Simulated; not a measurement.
# Zn8Sb8, a composed functional: a self-consistent calculation at fixed positions

Program: an electronic-structure code (development build), plane waves with its own PAW datasets. The cell is strained, with displaced atoms. It was generated, and needn't be a real material.

## Input

Lengths are in Å, energies in eV and positions fractional. Keys for the starting density, mixing and convergence are left out.

```yaml
crystal:
  lattice:
    - [6.394801, 0.033871, 0.139834]
    - [0.042167, 7.814392, -0.197816]
    - [0.182495, -0.207373, 8.235008]
  atoms:
    - { symbol: Zn, position: [0.449549, 0.150648, 0.854952] }
    - { symbol: Zn, position: [0.05586, 0.874251, 0.362275] }
    - { symbol: Zn, position: [0.939039, 0.411223, 0.114683] }
    - { symbol: Zn, position: [0.607674, 0.63169, 0.633158] }
    - { symbol: Zn, position: [0.555431, 0.883228, 0.126025] }
    - { symbol: Zn, position: [0.991175, 0.152445, 0.628347] }
    - { symbol: Zn, position: [0.061388, 0.618323, 0.881739] }
    - { symbol: Zn, position: [0.471418, 0.337746, 0.383811] }
    - { symbol: Sb, position: [0.123894, 0.071029, 0.111884] }
    - { symbol: Sb, position: [0.34262, 0.891247, 0.641995] }
    - { symbol: Sb, position: [0.671354, 0.390955, 0.892666] }
    - { symbol: Sb, position: [0.898608, 0.58629, 0.402093] }
    - { symbol: Sb, position: [0.882852, 0.888735, 0.872826] }
    - { symbol: Sb, position: [0.679503, 0.05744, 0.369657] }
    - { symbol: Sb, position: [0.381744, 0.560566, 0.122635] }
    - { symbol: Sb, position: [0.116419, 0.432983, 0.603372] }
kpoints:
  mp_grid: { grid: [3, 3, 3], shift: [0.0, 0.0, 0.0] }
magnetization:
  spin_polarized: false
scf:
  occupations: { method: cold, width: 0.0411 }
  lower_state_search: "off"
hamiltonian:
  pseudopotentials: { kind: paw }
  xc:
    exchange: { pbe: { weight: 1.0, kappa: 1.174, mu: 0.2604 } }
    correlation: pbe
basis:
  ecutwfc: 420
```

## Result

- Free energy: -78941.6857 eV per cell, -4933.8554 eV per atom (its zero depends on the PAW datasets)
- Energy extrapolated to zero smearing: -78941.6852 eV per cell
- Valence electrons: 216
- k-points at the start of the run: 14
- Spin: not polarised

Electrons near each atom are the smooth valence density's integral over a sphere (radii in Å: Zn 1.40, Sb 1.40). The spheres may overlap, only waves up to 11 Å⁻¹ are summed, and the values aren't ionic charges.

| Atom | Electrons |
|---|---|
| Zn 1 | 11.21 |
| Zn 2 | 11.23 |
| Zn 3 | 11.22 |
| Zn 4 | 11.12 |
| Zn 5 | 11.15 |
| Zn 6 | 11.19 |
| Zn 7 | 11.33 |
| Zn 8 | 11.06 |
| Sb 9 | 13.09 |
| Sb 10 | 13.05 |
| Sb 11 | 13.24 |
| Sb 12 | 13.33 |
| Sb 13 | 13.14 |
| Sb 14 | 13.17 |
| Sb 15 | 13.05 |
| Sb 16 | 13.34 |

Long-wave Fourier components of the smooth valence density, as its integral over the cell times exp(-iG·r), in electrons:

| h k l | d, Å | Re | Im |
|---|---|---|---|
| 0 0 1 | 8.221 | 1.04 | 2.48 |
| 0 1 0 | 7.806 | -3.22 | 2.18 |
| 1 0 0 | 6.390 | 12.1 | 4.22 |
| 0 1 -1 | 5.810 | 0.09 | 1.97 |
| 0 1 1 | 5.522 | -0.37 | -4.16 |
| 1 0 1 | 5.157 | -2.20 | 2.68 |
| 1 1 0 | 4.975 | -3.35 | 1.66 |
| 1 0 -1 | 4.940 | -6.71 | -1.52 |
| 1 -1 0 | 4.915 | -4.27 | -9.06 |
| 1 -1 1 | 4.347 | 6.18 | -4.91 |
| 1 1 1 | 4.260 | 13.8 | -3.16 |
| 1 1 -1 | 4.252 | -3.09 | 4.37 |
| 0 0 2 | 4.111 | 5.56 | -0.51 |
| 1 -1 -1 | 4.101 | -5.44 | -1.45 |

This state isn't known to be the ground state.
